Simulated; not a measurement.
# TeO6RhSr2, PBEsol: a self-consistent calculation at fixed positions

Program: an electronic-structure code (development build), plane waves with its own PAW datasets. The cell is a known structure type with other elements put in, at an estimated volume. It was generated, and needn't be a real material.

## Input

Lengths are in Å, energies in eV and positions fractional. Keys for the starting density, mixing and convergence are left out.

```yaml
crystal:
  lattice:
    - [0.0, 4.158927, 4.158927]
    - [4.158927, 0.0, 4.158927]
    - [4.158927, 4.158927, 0.0]
  atoms:
    - { symbol: Te, position: [0.0, 0.0, 0.0] }
    - { symbol: O, position: [0.75, 0.25, 0.25] }
    - { symbol: O, position: [0.25, 0.75, 0.25] }
    - { symbol: O, position: [0.25, 0.75, 0.75] }
    - { symbol: O, position: [0.75, 0.25, 0.75] }
    - { symbol: O, position: [0.25, 0.25, 0.75] }
    - { symbol: O, position: [0.75, 0.75, 0.25] }
    - { symbol: Rh, position: [0.5, 0.5, 0.5] }
    - { symbol: Sr, position: [0.25, 0.25, 0.25] }
    - { symbol: Sr, position: [0.75, 0.75, 0.75] }
kpoints:
  mp_grid: { grid: [4, 4, 4], shift: [0.0, 0.0, 0.0] }
magnetization:
  spin_polarized: false
scf:
  occupations: { method: fermi_dirac }
  lower_state_search: "off"
hamiltonian:
  pseudopotentials: { kind: paw }
  xc: pbesol
basis:
  ecutwfc: 420
```

## Result

- Free energy: -23591.6244 eV per cell, -2359.1624 eV per atom (its zero depends on the PAW datasets)
- Energy extrapolated to zero smearing: -23591.5428 eV per cell
- Valence electrons: 89
- k-points at the start of the run: 8
- Spin: not polarised

Electrons near each atom are the smooth valence density's integral over a sphere (radii in Å: Te 1.40, O 0.95, Rh 1.40, Sr 1.40). The spheres may overlap, only waves up to 11 Å⁻¹ are summed, and the values aren't ionic charges.

| Atom | Electrons |
|---|---|
| Te 1 | 14.38 |
| O 2 | 5.62 |
| O 3 | 5.62 |
| O 4 | 5.62 |
| O 5 | 5.62 |
| O 6 | 5.62 |
| O 7 | 5.62 |
| Rh 8 | 16.38 |
| Sr 9 | 7.94 |
| Sr 10 | 7.94 |

Long-wave Fourier components of the smooth valence density, as its integral over the cell times exp(-iG·r), in electrons:

| h k l | d, Å | Re | Im |
|---|---|---|---|
| 0 0 1 | 4.802 | -1.48 | 0.00 |
| 0 1 0 | 4.802 | -1.48 | 0.00 |
| 1 0 0 | 4.802 | -1.48 | 0.00 |
| 1 1 1 | 4.802 | -1.48 | 0.00 |
| 0 1 1 | 4.159 | 22.3 | 0.00 |
| 1 0 1 | 4.159 | 22.3 | 0.00 |
| 1 1 0 | 4.159 | 22.3 | 0.00 |
| 1 2 1 | 2.941 | 19.5 | 0.00 |
| 2 1 1 | 2.941 | 19.5 | 0.00 |
| 0 1 -1 | 2.941 | 19.5 | 0.00 |
| 1 0 -1 | 2.941 | 19.5 | 0.00 |
| 1 1 2 | 2.941 | 19.5 | 0.00 |
| 1 -1 0 | 2.941 | 19.5 | 0.00 |
| 0 1 2 | 2.508 | -1.14 | 0.00 |

This state isn't known to be the ground state.
